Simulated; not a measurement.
# BF5Ba, r2SCAN: a self-consistent calculation at fixed positions

Program: an electronic-structure code (development build), plane waves with its own PAW datasets. The system is an isolated atom, molecule or cluster in a periodic box.

## Input

Lengths are in Å, energies in eV and positions fractional. Keys for the starting density, mixing and convergence are left out.

```yaml
crystal:
  lattice:
    - [11.872038, 0.0, 0.0]
    - [0.0, 13.399263, 0.0]
    - [0.0, 0.0, 14.214745]
  atoms:
    - { symbol: B, position: [0.517737491, 0.567146904, 0.617616047] }
    - { symbol: F, position: [0.533723398, 0.564928231, 0.523328749] }
    - { symbol: F, position: [0.591257577, 0.637845355, 0.657223624] }
    - { symbol: F, position: [0.536522201, 0.477472875, 0.658621699] }
    - { symbol: F, position: [0.408742423, 0.596547064, 0.635965184] }
    - { symbol: Ba, position: [0.524391547, 0.524477168, 0.341378301] }
    - { symbol: F, position: [0.47573102, 0.362154645, 0.447987647] }
kpoints:
  mp_grid: { grid: [1, 1, 1], shift: [0.0, 0.0, 0.0] }
magnetization:
  spin_polarized: false
scf:
  occupations: { method: methfessel_paxton, width: 0.0109 }
  lower_state_search: "off"
hamiltonian:
  pseudopotentials: { kind: paw }
  xc: r2scan
basis:
  ecutwfc: 500
```

## Result

- Free energy: -10174.4233 eV per cell, -1453.4890 eV per atom (its zero depends on the PAW datasets)
- Energy extrapolated to zero smearing: -10174.4233 eV per cell
- Valence electrons: 48
- k-points at the start of the run: 1
- Spin: not polarised

Electrons near each atom are the smooth valence density's integral over a sphere (radii in Å: B 1.15, F 0.96, Ba 1.40). The spheres may overlap, only waves up to 11 Å⁻¹ are summed, and the values aren't ionic charges.

| Atom | Electrons |
|---|---|
| B 1 | 6.65 |
| F 2 | 6.90 |
| F 3 | 6.86 |
| F 4 | 6.89 |
| F 5 | 6.88 |
| Ba 6 | 7.24 |
| F 7 | 6.61 |

Long-wave Fourier components of the smooth valence density, as its integral over the cell times exp(-iG·r), in electrons:

| h k l | d, Å | Re | Im |
|---|---|---|---|
| 0 0 1 | 14.215 | -33.2 | 11.0 |
| 0 1 0 | 13.399 | -39.4 | 7.96 |
| 1 0 0 | 11.872 | -43.8 | 3.50 |
| 0 1 1 | 9.750 | 18.3 | -12.4 |
| 0 1 -1 | 9.750 | 35.6 | 4.63 |
| 1 0 1 | 9.112 | 29.1 | -10.7 |
| 1 0 -1 | 9.112 | 31.9 | 7.32 |
| 1 1 0 | 8.886 | 33.9 | -9.18 |
| 1 -1 0 | 8.886 | 38.4 | 3.28 |
| 1 1 1 | 7.535 | -15.3 | 11.3 |
| 1 1 -1 | 7.535 | -31.2 | -2.33 |
| 1 -1 1 | 7.535 | -33.1 | 6.12 |
| 1 -1 -1 | 7.535 | -19.8 | -8.77 |
| 0 0 2 | 7.107 | 3.03 | -12.7 |

This state isn't known to be the ground state.
